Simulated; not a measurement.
# Sn4Ni4Y4, a composed functional: a self-consistent calculation at fixed positions

Program: an electronic-structure code (development build), plane waves with its own PAW datasets. The cell matches entry 1523634 of the Crystallography Open Database, at 1.017 times its volume per atom.

## Input

Lengths are in Å, energies in eV and positions fractional. Keys for the starting density, mixing and convergence are left out.

```yaml
crystal:
  lattice:
    - [7.166031, 0.0, 0.0]
    - [0.0, 4.463937, 0.0]
    - [0.0, 0.0, 7.71711]
  atoms:
    - { symbol: Sn, position: [0.3068, 0.25, 0.4128] }
    - { symbol: Sn, position: [0.1932, 0.75, 0.9128] }
    - { symbol: Sn, position: [0.8068, 0.25, 0.0872] }
    - { symbol: Sn, position: [0.6932, 0.75, 0.5872] }
    - { symbol: Ni, position: [0.1985, 0.25, 0.0843] }
    - { symbol: Ni, position: [0.3015, 0.75, 0.5843] }
    - { symbol: Ni, position: [0.6985, 0.25, 0.4157] }
    - { symbol: Ni, position: [0.8015, 0.75, 0.9157] }
    - { symbol: "Y", position: [0.9894, 0.25, 0.7039] }
    - { symbol: "Y", position: [0.5106, 0.75, 0.2039] }
    - { symbol: "Y", position: [0.4894, 0.25, 0.7961] }
    - { symbol: "Y", position: [0.0106, 0.75, 0.2961] }
kpoints:
  mp_grid: { grid: [3, 4, 3], shift: [0.0, 0.5, 0.0] }
magnetization:
  spin_polarized: false
scf:
  occupations: { method: gaussian, width: 0.0368 }
  lower_state_search: "off"
hamiltonian:
  pseudopotentials: { kind: paw }
  xc: { exchange: { b88: 0.74, slater: 0.26 }, correlation: pbe }
basis:
  ecutwfc: 420
```

## Result

- Free energy: -62520.3714 eV per cell, -5210.0310 eV per atom (its zero depends on the PAW datasets)
- Energy extrapolated to zero smearing: -62520.3682 eV per cell
- Valence electrons: 172
- k-points at the start of the run: 8
- Spin: not polarised

Electrons near each atom are the smooth valence density's integral over a sphere (radii in Å: Sn 1.40, Ni 1.38, Y 1.40). The spheres may overlap, only waves up to 11 Å⁻¹ are summed, and the values aren't ionic charges.

| Atom | Electrons |
|---|---|
| Sn 1 | 12.49 |
| Sn 2 | 12.49 |
| Sn 3 | 12.49 |
| Sn 4 | 12.49 |
| Ni 5 | 17.62 |
| Ni 6 | 17.62 |
| Ni 7 | 17.62 |
| Ni 8 | 17.62 |
| Y 9 | 8.88 |
| Y 10 | 8.88 |
| Y 11 | 8.88 |
| Y 12 | 8.88 |

Long-wave Fourier components of the smooth valence density, as its integral over the cell times exp(-iG·r), in electrons:

| h k l | d, Å | Re | Im |
|---|---|---|---|
| 1 0 1 | 5.251 | 22.2 | 0.00 |
| 1 0 -1 | 5.251 | 22.2 | 0.00 |
| 0 1 1 | 3.864 | -25.4 | 0.00 |
| 0 1 -1 | 3.864 | 25.4 | 0.00 |
| 0 0 2 | 3.859 | 25.1 | 0.00 |
| 2 0 0 | 3.583 | -50.6 | 0.00 |
| 1 1 1 | 3.401 | -18.8 | 0.00 |
| 1 1 -1 | 3.401 | -18.8 | 0.00 |
| 1 -1 1 | 3.401 | 18.8 | 0.00 |
| 1 -1 -1 | 3.401 | 18.8 | 0.00 |
| 1 0 2 | 3.397 | -16.7 | 0.00 |
| 1 0 -2 | 3.397 | 16.7 | 0.00 |
| 2 0 1 | 3.250 | -8.21 | 0.00 |
| 2 0 -1 | 3.250 | 8.21 | 0.00 |

This state isn't known to be the ground state.
